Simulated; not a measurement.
# BeTl, r2SCANh: a self-consistent calculation at fixed positions

Program: an electronic-structure code (development build), plane waves with its own PAW datasets. The cell is a known structure type with other elements put in, then strained and with its atoms displaced. It was generated, and needn't be a real material.

## Input

Lengths are in Å, energies in eV and positions fractional. Keys for the starting density, mixing and convergence are left out.

```yaml
crystal:
  lattice:
    - [0.004438, 2.617202, 2.616403]
    - [2.619833, 0.006607, 2.614234]
    - [2.620826, 2.616025, 0.005614]
  atoms:
    - { symbol: Be, position: [0.018157, 0.997397, 0.001146] }
    - { symbol: Tl, position: [0.245444, 0.25486, 0.251424] }
kpoints:
  mp_grid: { grid: [4, 4, 4], shift: [0, 0, 0] }
magnetization:
  spin_polarized: false
scf:
  occupations: { method: fermi_dirac }
hamiltonian:
  pseudopotentials: { kind: paw }
  xc: r2scanh
basis:
  ecutwfc: 500
```

## Result

The hybrid ran on the mesh above. Its free energy and density were then corrected to a 6×6×6 mesh, by adding the change that an r2SCAN run showed between the two meshes.

- Free energy: -11548.2174 eV per cell, -5774.1087 eV per atom (its zero depends on the PAW datasets)
- Valence electrons: 15
- k-points at the start of the run: 36
- Spin: not polarised

Electrons near each atom are the smooth valence density's integral over a sphere (radii in Å: Be 1.31, Tl 1.40). The spheres may overlap, only waves up to 11 Å⁻¹ are summed, and the values aren't ionic charges.

| Atom | Electrons |
|---|---|
| Be 1 | 2.32 |
| Tl 2 | 11.65 |

Long-wave Fourier components of the smooth valence density, as its integral over the cell times exp(-iG·r), in electrons:

| h k l | d, Å | Re | Im |
|---|---|---|---|
| 1 1 1 | 3.026 | 0.61 | 6.85 |
| 1 0 0 | 3.019 | 0.76 | -7.00 |
| 0 0 1 | 3.017 | 0.49 | -6.91 |
| 0 1 0 | 3.015 | 0.33 | -6.88 |
| 0 1 1 | 2.618 | -5.49 | 0.24 |
| 1 0 1 | 2.613 | -5.49 | -0.17 |
| 1 1 0 | 2.612 | -5.49 | -0.03 |
| 1 1 2 | 1.851 | 3.20 | -0.06 |
| 1 2 1 | 1.851 | 3.18 | -0.13 |
| 2 1 1 | 1.850 | 3.22 | 0.05 |
| 1 0 -1 | 1.848 | 3.21 | 0.12 |
| 1 -1 0 | 1.848 | 3.20 | 0.18 |
| 0 1 -1 | 1.845 | 3.18 | -0.07 |
| 1 2 2 | 1.580 | -0.21 | -2.17 |

This state isn't known to be the ground state.
